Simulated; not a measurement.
# Tl2Na2, r2SCAN: a self-consistent calculation at fixed positions

Program: an electronic-structure code (development build), plane waves with its own PAW datasets. The cell matches entry 1522845 of the Crystallography Open Database, at 1.042 times its volume per atom.

## Input

Lengths are in Å, energies in eV and positions fractional. Keys for the starting density, mixing and convergence are left out.

```yaml
crystal:
  lattice:
    - [0.0, 3.782631, 3.782631]
    - [3.782631, 0.0, 3.782631]
    - [3.782631, 3.782631, 0.0]
  atoms:
    - { symbol: Tl, position: [0.5, 0.5, 0.5] }
    - { symbol: Tl, position: [0.75, 0.75, 0.75] }
    - { symbol: Na, position: [0.0, 0.0, 0.0] }
    - { symbol: Na, position: [0.25, 0.25, 0.25] }
kpoints:
  mp_grid: { grid: [4, 4, 4], shift: [0.0, 0.0, 0.0] }
magnetization:
  spin_polarized: false
scf:
  occupations: { method: fermi_dirac }
  lower_state_search: "off"
hamiltonian:
  pseudopotentials: { kind: paw }
  xc: r2scan
basis:
  ecutwfc: 500
```

## Result

- Free energy: -25894.9311 eV per cell, -6473.7328 eV per atom (its zero depends on the PAW datasets)
- Energy extrapolated to zero smearing: -25894.9027 eV per cell
- Valence electrons: 44
- k-points at the start of the run: 8
- Spin: not polarised

Electrons near each atom are the smooth valence density's integral over a sphere (radii in Å: Tl 1.40, Na 1.40). The spheres may overlap, only waves up to 11 Å⁻¹ are summed, and the values aren't ionic charges.

| Atom | Electrons |
|---|---|
| Tl 1 | 11.30 |
| Tl 2 | 11.30 |
| Na 3 | 8.23 |
| Na 4 | 8.23 |

Long-wave Fourier components of the smooth valence density, as its integral over the cell times exp(-iG·r), in electrons:

| h k l | d, Å | Re | Im |
|---|---|---|---|
| 0 1 0 | 4.368 | -1.99 | 1.99 |
| 1 0 0 | 4.368 | -1.99 | 1.99 |
| 0 0 1 | 4.368 | -1.99 | 1.99 |
| 1 1 1 | 4.368 | -1.99 | -1.99 |
| 1 -1 0 | 2.675 | 24.6 | 0.00 |
| 0 1 -1 | 2.675 | 24.6 | 0.00 |
| 1 0 -1 | 2.675 | 24.6 | 0.00 |
| 1 2 1 | 2.675 | 24.6 | 0.00 |
| 2 1 1 | 2.675 | 24.6 | 0.00 |
| 1 1 2 | 2.675 | 24.6 | 0.00 |
| 0 2 1 | 2.281 | 1.08 | 1.08 |
| 1 1 -1 | 2.281 | 1.08 | -1.08 |
| 1 2 0 | 2.281 | 1.08 | 1.08 |
| 1 -1 1 | 2.281 | 1.08 | -1.08 |

This state isn't known to be the ground state.
